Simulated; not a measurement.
# TiCs2F6GaHGeCa, PBE: a self-consistent calculation at fixed positions

Program: an electronic-structure code (development build), plane waves with its own PAW datasets. The cell is a stack of two films. It was generated, and needn't be a real material.

## Input

Lengths are in Å, energies in eV and positions fractional. Keys for the starting density, mixing and convergence are left out.

```yaml
crystal:
  lattice:
    - [6.703509, 0.024991, 0.075057]
    - [-0.01828, -4.929486, 0.121369]
    - [0.088335, -0.195278, 8.004231]
  atoms:
    - { symbol: Ti, position: [0.350857, 0.234122, 0.31964] }
    - { symbol: Cs, position: [0.847761, 0.541255, 0.543165] }
    - { symbol: Cs, position: [0.852204, 0.920202, 0.109975] }
    - { symbol: F, position: [0.566691, 0.438423, 0.225719] }
    - { symbol: F, position: [0.343913, 0.444351, 0.511302] }
    - { symbol: F, position: [0.13508, 0.4343, 0.227976] }
    - { symbol: F, position: [0.126357, 0.018135, 0.415072] }
    - { symbol: F, position: [0.566258, 0.026692, 0.417811] }
    - { symbol: F, position: [0.348191, 0.0275, 0.134498] }
    - { symbol: Ga, position: [0.668648, 0.58086, 0.796657] }
    - { symbol: H, position: [0.670529, 0.940976, 0.796659] }
    - { symbol: Ge, position: [0.342115, 0.432216, 0.791628] }
    - { symbol: Ca, position: [0.999028, 0.011336, 0.789652] }
kpoints:
  mp_grid: { grid: [3, 4, 3], shift: [0.5, 0.5, 0.5] }
magnetization:
  spin_polarized: false
scf:
  occupations: { method: fermi_dirac }
  lower_state_search: "off"
hamiltonian:
  pseudopotentials: { kind: paw }
  xc: pbe
basis:
  ecutwfc: 420
```

## Result

- Free energy: -28607.2589 eV per cell, -2200.5584 eV per atom (its zero depends on the PAW datasets)
- Energy extrapolated to zero smearing: -28607.1940 eV per cell
- Valence electrons: 110
- k-points at the start of the run: 18
- Spin: not polarised

Electrons near each atom are the smooth valence density's integral over a sphere (radii in Å: Ti 1.40, Cs 1.40, F 0.96, Ga 1.40, H 0.66, Ge 1.40, Ca 1.40). The spheres may overlap, only waves up to 11 Å⁻¹ are summed, and the values aren't ionic charges.

| Atom | Electrons |
|---|---|
| Ti 1 | 12.18 |
| Cs 2 | 6.81 |
| Cs 3 | 6.72 |
| F 4 | 6.71 |
| F 5 | 6.72 |
| F 6 | 6.71 |
| F 7 | 6.70 |
| F 8 | 6.70 |
| F 9 | 6.70 |
| Ga 10 | 12.41 |
| H 11 | 0.64 |
| Ge 12 | 12.74 |
| Ca 13 | 8.51 |

Long-wave Fourier components of the smooth valence density, as its integral over the cell times exp(-iG·r), in electrons:

| h k l | d, Å | Re | Im |
|---|---|---|---|
| 0 0 1 | 7.995 | -8.58 | -3.55 |
| 1 0 0 | 6.702 | -13.6 | -12.2 |
| 1 0 1 | 5.194 | -10.1 | 10.2 |
| 1 0 -1 | 5.080 | 15.1 | 2.06 |
| 0 1 0 | 4.925 | -10.5 | -15.0 |
| 0 1 1 | 4.288 | -11.7 | -9.20 |
| 0 1 -1 | 4.104 | 14.6 | 22.3 |
| 0 0 2 | 3.998 | -26.3 | 15.2 |
| 1 -1 0 | 3.984 | 36.9 | -9.22 |
| 1 1 0 | 3.953 | -6.17 | 9.08 |
| 1 1 1 | 3.620 | 9.52 | 12.1 |
| 1 -1 -1 | 3.604 | 11.3 | -12.5 |
| 1 -1 1 | 3.529 | -5.67 | 17.3 |
| 1 1 -1 | 3.472 | 0.93 | -18.5 |

This state isn't known to be the ground state.
